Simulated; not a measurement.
# SiC, PBE: a self-consistent calculation at fixed positions

Program: an electronic-structure code (development build), plane waves with its own PAW datasets. The cell is a known structure type with other elements put in, then strained and with its atoms displaced. It was generated, and needn't be a real material.

## Input

Lengths are in Å, energies in eV and positions fractional. Keys for the starting density, mixing and convergence are left out.

```yaml
crystal:
  lattice:
    - [-0.022919, 2.199319, 2.178027]
    - [2.198525, 0.005882, 2.149226]
    - [2.206911, 2.178904, -0.002505]
  atoms:
    - { symbol: Si, position: [0.098835, 0.991681, 0.825246] }
    - { symbol: C, position: [0.579058, 0.417641, 0.572337] }
kpoints:
  mp_grid: { grid: [7, 7, 7], shift: [0.0, 0.0, 0.5] }
magnetization:
  spin_polarized: false
scf:
  occupations: { method: fermi_dirac }
  lower_state_search: "off"
hamiltonian:
  pseudopotentials: { kind: paw }
  xc: pbe
basis:
  ecutwfc: 420
```

## Result

- Free energy: -885.1528 eV per cell, -442.5764 eV per atom (its zero depends on the PAW datasets)
- Energy extrapolated to zero smearing: -885.1462 eV per cell
- Valence electrons: 8
- k-points at the start of the run: 172
- Spin: not polarised

Electrons near each atom are the smooth valence density's integral over a sphere (radii in Å: Si 1.40, C 1.06). The spheres may overlap, only waves up to 11 Å⁻¹ are summed, and the values aren't ionic charges.

| Atom | Electrons |
|---|---|
| Si 1 | 4.10 |
| C 2 | 4.05 |

Long-wave Fourier components of the smooth valence density, as its integral over the cell times exp(-iG·r), in electrons:

| h k l | d, Å | Re | Im |
|---|---|---|---|
| 1 0 0 | 2.554 | -1.36 | 0.66 |
| 0 0 1 | 2.523 | -1.56 | 1.45 |
| 1 1 1 | 2.519 | -1.34 | 1.17 |
| 0 1 0 | 2.510 | -1.21 | -1.00 |
| 0 1 1 | 2.214 | 1.63 | 0.31 |
| 1 0 1 | 2.186 | 1.00 | -1.13 |
| 1 1 0 | 2.165 | 1.65 | -0.08 |
| 1 -1 0 | 1.561 | 0.03 | -0.23 |
| 1 0 -1 | 1.559 | 0.51 | 0.14 |
| 1 1 2 | 1.550 | 0.24 | -0.54 |
| 2 1 1 | 1.547 | 0.04 | -0.33 |
| 1 2 1 | 1.537 | 0.30 | -0.06 |
| 0 1 -1 | 1.529 | 0.12 | 0.51 |
| 1 -1 -1 | 1.340 | -0.09 | 0.29 |

This state isn't known to be the ground state.
